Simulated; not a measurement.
# La2Te4Si4, a composed functional: a self-consistent calculation at fixed positions

Program: an electronic-structure code (development build), plane waves with its own PAW datasets. The cell is a slab in vacuum. It was generated, and needn't be a real material.

## Input

Lengths are in Å, energies in eV and positions fractional. Keys for the starting density, mixing and convergence are left out.

```yaml
crystal:
  lattice:
    - [4.694859, 0.0, 0.0]
    - [-0.075817, 8.039925, 0.0]
    - [0.0, 0.0, 23.80702362]
  atoms:
    - { symbol: La, position: [0.235998, 0.992784, 0.41776952] }
    - { symbol: La, position: [0.737523, 0.990312, 0.5833138] }
    - { symbol: Te, position: [0.767251, 0.6287, 0.46815382] }
    - { symbol: Te, position: [0.243973, 0.625143, 0.64104083] }
    - { symbol: Te, position: [0.760123, 0.36454, 0.35703749] }
    - { symbol: Te, position: [0.26744, 0.353412, 0.52779956] }
    - { symbol: Si, position: [0.76366, 0.266231, 0.47028547] }
    - { symbol: Si, position: [0.235598, 0.274605, 0.64296251] }
    - { symbol: Si, position: [0.750061, 0.722198, 0.35954141] }
    - { symbol: Si, position: [0.218553, 0.726337, 0.52920005] }
kpoints:
  mp_grid: { grid: [4, 3, 1], shift: [0.5, 0.5, 0.0] }
magnetization:
  spin_polarized: false
scf:
  occupations: { method: methfessel_paxton, width: 0.0138 }
  lower_state_search: "off"
hamiltonian:
  pseudopotentials: { kind: paw }
  xc: { exchange: { rpw86: 0.77, rpbe: 0.23 }, correlation: lda }
efield:
  axis: 3
  dipole_correction: true
basis:
  ecutwfc: 420
```

## Result

- Free energy: -43685.2931 eV per cell, -4368.5293 eV per atom (its zero depends on the PAW datasets)
- Energy extrapolated to zero smearing: -43685.2933 eV per cell
- Valence electrons: 102
- k-points at the start of the run: 6
- Spin: not polarised

Electrons near each atom are the smooth valence density's integral over a sphere (radii in Å: La 1.40, Te 1.40, Si 1.40). The spheres may overlap, only waves up to 11 Å⁻¹ are summed, and the values aren't ionic charges.

| Atom | Electrons |
|---|---|
| La 1 | 8.09 |
| La 2 | 8.09 |
| Te 3 | 14.14 |
| Te 4 | 14.04 |
| Te 5 | 14.03 |
| Te 6 | 14.12 |
| Si 7 | 3.10 |
| Si 8 | 2.87 |
| Si 9 | 2.92 |
| Si 10 | 3.11 |

Long-wave Fourier components of the smooth valence density, as its integral over the cell times exp(-iG·r), in electrons:

| h k l | d, Å | Re | Im |
|---|---|---|---|
| 0 0 1 | 23.807 | -82.3 | -0.43 |
| 0 0 2 | 11.903 | 37.5 | 0.62 |
| 0 1 0 | 8.040 | -22.7 | -0.77 |
| 0 0 3 | 7.936 | 1.55 | -0.63 |
| 0 1 1 | 7.617 | 8.16 | 0.61 |
| 0 1 -1 | 7.617 | 25.5 | 0.48 |
| 0 1 2 | 6.663 | 4.02 | -0.45 |
| 0 1 -2 | 6.663 | -13.3 | 0.01 |
| 0 0 4 | 5.952 | -13.7 | 0.70 |
| 0 1 3 | 5.648 | -0.84 | 1.02 |
| 0 1 -3 | 5.648 | -4.01 | -0.11 |
| 0 1 4 | 4.784 | -17.8 | -2.45 |
| 0 1 -4 | 4.784 | 13.1 | -0.36 |
| 0 0 5 | 4.761 | 1.50 | -1.01 |

This state isn't known to be the ground state.
